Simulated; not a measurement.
# Rh8Sn4V4, PBE: a self-consistent calculation at fixed positions

Program: an electronic-structure code (development build), plane waves with its own PAW datasets. The cell matches entry 1522974 of the Crystallography Open Database, at 1.018 times its volume per atom.

## Input

Lengths are in Å, energies in eV and positions fractional. Keys for the starting density, mixing and convergence are left out.

```yaml
crystal:
  lattice:
    - [5.778484, 0.0, 0.0]
    - [0.0, 5.778484, 0.0]
    - [0.0, 0.0, 7.333494]
  atoms:
    - { symbol: Rh, position: [0.0, 0.5, 0.0] }
    - { symbol: Rh, position: [0.0, 0.5, 0.5] }
    - { symbol: Rh, position: [0.5, 0.0, 0.0] }
    - { symbol: Rh, position: [0.5, 0.0, 0.5] }
    - { symbol: Sn, position: [0.25, 0.25, 0.25] }
    - { symbol: Sn, position: [0.25, 0.75, 0.75] }
    - { symbol: Sn, position: [0.75, 0.75, 0.25] }
    - { symbol: Sn, position: [0.75, 0.25, 0.75] }
    - { symbol: V, position: [0.25, 0.25, 0.75] }
    - { symbol: V, position: [0.25, 0.75, 0.25] }
    - { symbol: V, position: [0.75, 0.75, 0.75] }
    - { symbol: V, position: [0.75, 0.25, 0.25] }
    - { symbol: Rh, position: [0.0, 0.0, 0.0] }
    - { symbol: Rh, position: [0.5, 0.5, 0.5] }
    - { symbol: Rh, position: [0.5, 0.5, 0.0] }
    - { symbol: Rh, position: [0.0, 0.0, 0.5] }
kpoints:
  mp_grid: { grid: [3, 3, 3], shift: [0.5, 0.5, 0.0] }
magnetization:
  spin_polarized: false
scf:
  occupations: { method: fermi_dirac }
  lower_state_search: "off"
hamiltonian:
  pseudopotentials: { kind: paw }
  xc: pbe
basis:
  ecutwfc: 420
```

## Result

- Free energy: -86975.8003 eV per cell, -5435.9875 eV per atom (its zero depends on the PAW datasets)
- Energy extrapolated to zero smearing: -86975.4594 eV per cell
- Valence electrons: 244
- k-points at the start of the run: 6
- Spin: not polarised

Electrons near each atom are the smooth valence density's integral over a sphere (radii in Å: Rh 1.40, Sn 1.40, V 1.40). The spheres may overlap, only waves up to 11 Å⁻¹ are summed, and the values aren't ionic charges.

| Atom | Electrons |
|---|---|
| Rh 1 | 16.40 |
| Rh 2 | 16.40 |
| Rh 3 | 16.40 |
| Rh 4 | 16.40 |
| Sn 5 | 12.56 |
| Sn 6 | 12.56 |
| Sn 7 | 12.56 |
| Sn 8 | 12.56 |
| V 9 | 12.17 |
| V 10 | 12.17 |
| V 11 | 12.17 |
| V 12 | 12.17 |
| Rh 13 | 16.40 |
| Rh 14 | 16.40 |
| Rh 15 | 16.40 |
| Rh 16 | 16.40 |

Long-wave Fourier components of the smooth valence density, as its integral over the cell times exp(-iG·r), in electrons:

| h k l | d, Å | Re | Im |
|---|---|---|---|
| 0 0 2 | 3.667 | 23.1 | 0.00 |
| 1 1 1 | 3.569 | 0.00 | 0.03 |
| 1 1 -1 | 3.569 | 0.00 | -0.03 |
| 1 -1 1 | 3.569 | 0.00 | -0.03 |
| 1 -1 -1 | 3.569 | 0.00 | 0.03 |
| 0 2 0 | 2.889 | 19.4 | 0.00 |
| 2 0 0 | 2.889 | 19.4 | 0.00 |
| 0 2 2 | 2.269 | 114 | 0.00 |
| 0 2 -2 | 2.269 | 114 | 0.00 |
| 2 0 2 | 2.269 | 114 | 0.00 |
| 2 0 -2 | 2.269 | 114 | 0.00 |
| 1 1 3 | 2.098 | 0.00 | 1.75 |
| 1 1 -3 | 2.098 | 0.00 | -1.75 |

This state isn't known to be the ground state.
